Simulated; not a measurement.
# Au6Ga6Mg6, a composed functional: a self-consistent calculation at fixed positions

Program: an electronic-structure code (development build), plane waves with its own PAW datasets. The cell is strained, with displaced atoms. It was generated, and needn't be a real material.

## Input

Lengths are in Å, energies in eV and positions fractional. Keys for the starting density, mixing and convergence are left out.

```yaml
crystal:
  lattice:
    - [7.356238, 0.068503, 0.026159]
    - [-3.618794, 6.403304, 0.109642]
    - [0.023956, 0.129772, 6.776598]
  atoms:
    - { symbol: Au, position: [0.987865, 0.057331, 0.001393] }
    - { symbol: Au, position: [0.052081, 0.996461, 0.429167] }
    - { symbol: Au, position: [0.284202, 0.636158, 0.238487] }
    - { symbol: Au, position: [0.328809, 0.636083, 0.765619] }
    - { symbol: Au, position: [0.66142, 0.34917, 0.317137] }
    - { symbol: Au, position: [0.679372, 0.328104, 0.767311] }
    - { symbol: Ga, position: [0.280056, 0.002757, 0.261001] }
    - { symbol: Ga, position: [0.297516, 0.008786, 0.756152] }
    - { symbol: Ga, position: [0.74084, 0.708401, 0.229892] }
    - { symbol: Ga, position: [0.698337, 0.709668, 0.758081] }
    - { symbol: Ga, position: [0.952062, 0.241571, 0.25804] }
    - { symbol: Ga, position: [0.055928, 0.293765, 0.751321] }
    - { symbol: Mg, position: [0.657477, 0.998317, 0.016785] }
    - { symbol: Mg, position: [0.608703, 0.024428, 0.515107] }
    - { symbol: Mg, position: [0.358382, 0.410375, 0.025194] }
    - { symbol: Mg, position: [0.383765, 0.348103, 0.489337] }
    - { symbol: Mg, position: [0.985271, 0.614517, 0.044055] }
    - { symbol: Mg, position: [0.972017, 0.597425, 0.554362] }
kpoints:
  mp_grid: { grid: [3, 3, 3], shift: [0.0, 0.5, 0.0] }
magnetization:
  spin_polarized: false
scf:
  occupations: { method: fermi_dirac, width: 0.0652 }
  lower_state_search: "off"
hamiltonian:
  pseudopotentials: { kind: paw }
  xc: { exchange: { b88: 0.84, slater: 0.16 }, correlation: lda }
basis:
  ecutwfc: 420
```

## Result

- Free energy: -113740.9860 eV per cell, -6318.9437 eV per atom (its zero depends on the PAW datasets)
- Energy extrapolated to zero smearing: -113740.9500 eV per cell
- Valence electrons: 252
- k-points at the start of the run: 14
- Spin: not polarised

Electrons near each atom are the smooth valence density's integral over a sphere (radii in Å: Au 1.40, Ga 1.40, Mg 1.40). The spheres may overlap, only waves up to 11 Å⁻¹ are summed, and the values aren't ionic charges.

| Atom | Electrons |
|---|---|
| Au 1 | 18.32 |
| Au 2 | 18.44 |
| Au 3 | 17.99 |
| Au 4 | 18.10 |
| Au 5 | 18.17 |
| Au 6 | 18.02 |
| Ga 7 | 12.94 |
| Ga 8 | 11.98 |
| Ga 9 | 12.19 |
| Ga 10 | 12.04 |
| Ga 11 | 12.42 |
| Ga 12 | 12.48 |
| Mg 13 | 9.26 |
| Mg 14 | 9.01 |
| Mg 15 | 9.25 |
| Mg 16 | 9.28 |
| Mg 17 | 9.08 |
| Mg 18 | 9.09 |

Long-wave Fourier components of the smooth valence density, as its integral over the cell times exp(-iG·r), in electrons:

| h k l | d, Å | Re | Im |
|---|---|---|---|
| 0 0 1 | 6.773 | 0.74 | -7.62 |
| 1 0 0 | 6.436 | 10.8 | -3.78 |
| 0 1 0 | 6.433 | -1.48 | -12.2 |
| 1 -1 0 | 6.336 | 7.19 | 0.19 |
| 0 1 1 | 4.756 | 0.21 | -1.65 |
| 1 0 1 | 4.724 | 6.57 | -10.5 |
| 1 -1 -1 | 4.657 | 12.9 | 30.5 |
| 1 0 -1 | 4.609 | 6.09 | 13.7 |
| 1 -1 1 | 4.597 | -1.78 | 19.1 |
| 0 1 -1 | 4.578 | -1.91 | 15.1 |
| 1 1 0 | 3.735 | 30.7 | -10.3 |
| 2 -1 0 | 3.678 | 35.0 | 9.69 |
| 1 -2 0 | 3.676 | 26.0 | -8.94 |
| 0 0 2 | 3.386 | -42.1 | 11.8 |

This state isn't known to be the ground state.
